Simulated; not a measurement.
# B2Zr2Te2, PBE: a self-consistent calculation at fixed positions

Program: an electronic-structure code (development build), plane waves with its own PAW datasets. The cell is a known structure type with other elements put in, at an estimated volume. It was generated, and needn't be a real material.

## Input

Lengths are in Å, energies in eV and positions fractional. Keys for the starting density, mixing and convergence are left out.

```yaml
crystal:
  lattice:
    - [3.530373, 0.0, 0.0]
    - [0.0, 3.530373, 0.0]
    - [0.0, 0.0, 9.14644]
  atoms:
    - { symbol: B, position: [0.0, 0.0, 0.0] }
    - { symbol: B, position: [0.5, 0.5, 0.0] }
    - { symbol: Zr, position: [0.0, 0.5, 0.23] }
    - { symbol: Zr, position: [0.5, 0.0, 0.77] }
    - { symbol: Te, position: [0.0, 0.5, 0.64] }
    - { symbol: Te, position: [0.5, 0.0, 0.36] }
kpoints:
  mp_grid: { grid: [5, 5, 2], shift: [0.0, 0.0, 0.0] }
magnetization:
  spin_polarized: false
scf:
  occupations: { method: cold, width: 0.0102 }
  lower_state_search: "off"
hamiltonian:
  pseudopotentials: { kind: paw }
  xc: pbe
basis:
  ecutwfc: 420
```

## Result

- Free energy: -22638.6416 eV per cell, -3773.1069 eV per atom (its zero depends on the PAW datasets)
- Energy extrapolated to zero smearing: -22638.6415 eV per cell
- Valence electrons: 62
- k-points at the start of the run: 12
- Spin: not polarised

Electrons near each atom are the smooth valence density's integral over a sphere (radii in Å: B 1.15, Zr 1.40, Te 1.40). The spheres may overlap, only waves up to 11 Å⁻¹ are summed, and the values aren't ionic charges.

| Atom | Electrons |
|---|---|
| B 1 | 2.25 |
| B 2 | 2.25 |
| Zr 3 | 10.16 |
| Zr 4 | 10.16 |
| Te 5 | 14.40 |
| Te 6 | 14.40 |

Long-wave Fourier components of the smooth valence density, as its integral over the cell times exp(-iG·r), in electrons:

| h k l | d, Å | Re | Im |
|---|---|---|---|
| 0 0 1 | 9.146 | -10.7 | 0.00 |
| 0 0 2 | 4.573 | -17.0 | 0.00 |
| 0 1 1 | 3.293 | 0.00 | -2.73 |
| 0 1 -1 | 3.293 | 0.00 | 2.73 |
| 1 0 1 | 3.293 | 0.00 | 2.73 |
| 1 0 -1 | 3.293 | 0.00 | -2.73 |
| 0 0 3 | 3.049 | 14.8 | 0.00 |
| 0 1 2 | 2.795 | 0.00 | 20.0 |
| 0 1 -2 | 2.795 | 0.00 | -20.0 |
| 1 0 2 | 2.795 | 0.00 | -20.0 |
| 1 0 -2 | 2.795 | 0.00 | 20.0 |
| 1 1 0 | 2.496 | -23.1 | 0.00 |
| 1 -1 0 | 2.496 | -23.1 | 0.00 |
| 1 1 1 | 2.408 | 10.1 | 0.00 |

This state isn't known to be the ground state.
